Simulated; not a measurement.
# W, a composed functional: a self-consistent calculation at fixed positions

Program: an electronic-structure code (development build), plane waves with its own PAW datasets. The system is an isolated atom, molecule or cluster in a periodic box.

## Input

Lengths are in Å, energies in eV and positions fractional. Keys for the starting density, mixing and convergence are left out.

```yaml
crystal:
  lattice:
    - [8.501558, 0.0, 0.0]
    - [0.0, 8.918795, 0.0]
    - [0.0, 0.0, 8.841107]
  atoms:
    - { symbol: W, position: [0.5, 0.5, 0.5], spin: 4.0 }
kpoints:
  mp_grid: { grid: [1, 1, 1], shift: [0, 0, 0] }
magnetization:
  spin_polarized: true
scf:
  occupations: { method: fermi_dirac }
hamiltonian:
  pseudopotentials: { kind: paw }
  xc:
    exchange: pbe
    correlation: pbe
    exx: { coeff: 0.46, omega: 0.325 }
basis:
  ecutwfc: 420
```

## Result

- Free energy: -10379.4120 eV per cell, -10379.4120 eV per atom (its zero depends on the PAW datasets)
- Energy extrapolated to zero smearing: -10379.4120 eV per cell
- Valence electrons: 14
- k-points at the start of the run: 1
- Spin: collinear
- Total spin moment of the cell: about 6.0 μB

Electrons near each atom are the smooth valence density's integral over a sphere (radii in Å: W 1.40). The spheres may overlap, only waves up to 11 Å⁻¹ are summed, and the values aren't ionic charges. The spin moments are the program's own, from other spheres that don't overlap.

| Atom | Electrons | Spin moment, μB |
|---|---|---|
| W 1 | 12.11 | 5.99 |

Long-wave Fourier components of the smooth valence density, as its integral over the cell times exp(-iG·r), in electrons:

| h k l | d, Å | Re | Im |
|---|---|---|---|
| 0 1 0 | 8.919 | -12.9 | 0.00 |
| 0 0 1 | 8.841 | -12.8 | 0.00 |
| 1 0 0 | 8.502 | -12.8 | 0.00 |
| 0 1 1 | 6.279 | 11.9 | 0.00 |
| 0 1 -1 | 6.279 | 11.9 | 0.00 |
| 1 1 0 | 6.154 | 11.8 | 0.00 |
| 1 -1 0 | 6.154 | 11.8 | 0.00 |
| 1 0 1 | 6.128 | 11.8 | 0.00 |
| 1 0 -1 | 6.128 | 11.8 | 0.00 |
| 1 1 1 | 5.051 | -10.9 | 0.00 |
| 1 1 -1 | 5.051 | -10.9 | 0.00 |
| 1 -1 1 | 5.051 | -10.9 | 0.00 |
| 1 -1 -1 | 5.051 | -10.9 | 0.00 |
| 0 2 0 | 4.459 | 10.3 | 0.00 |

This state isn't known to be the ground state.
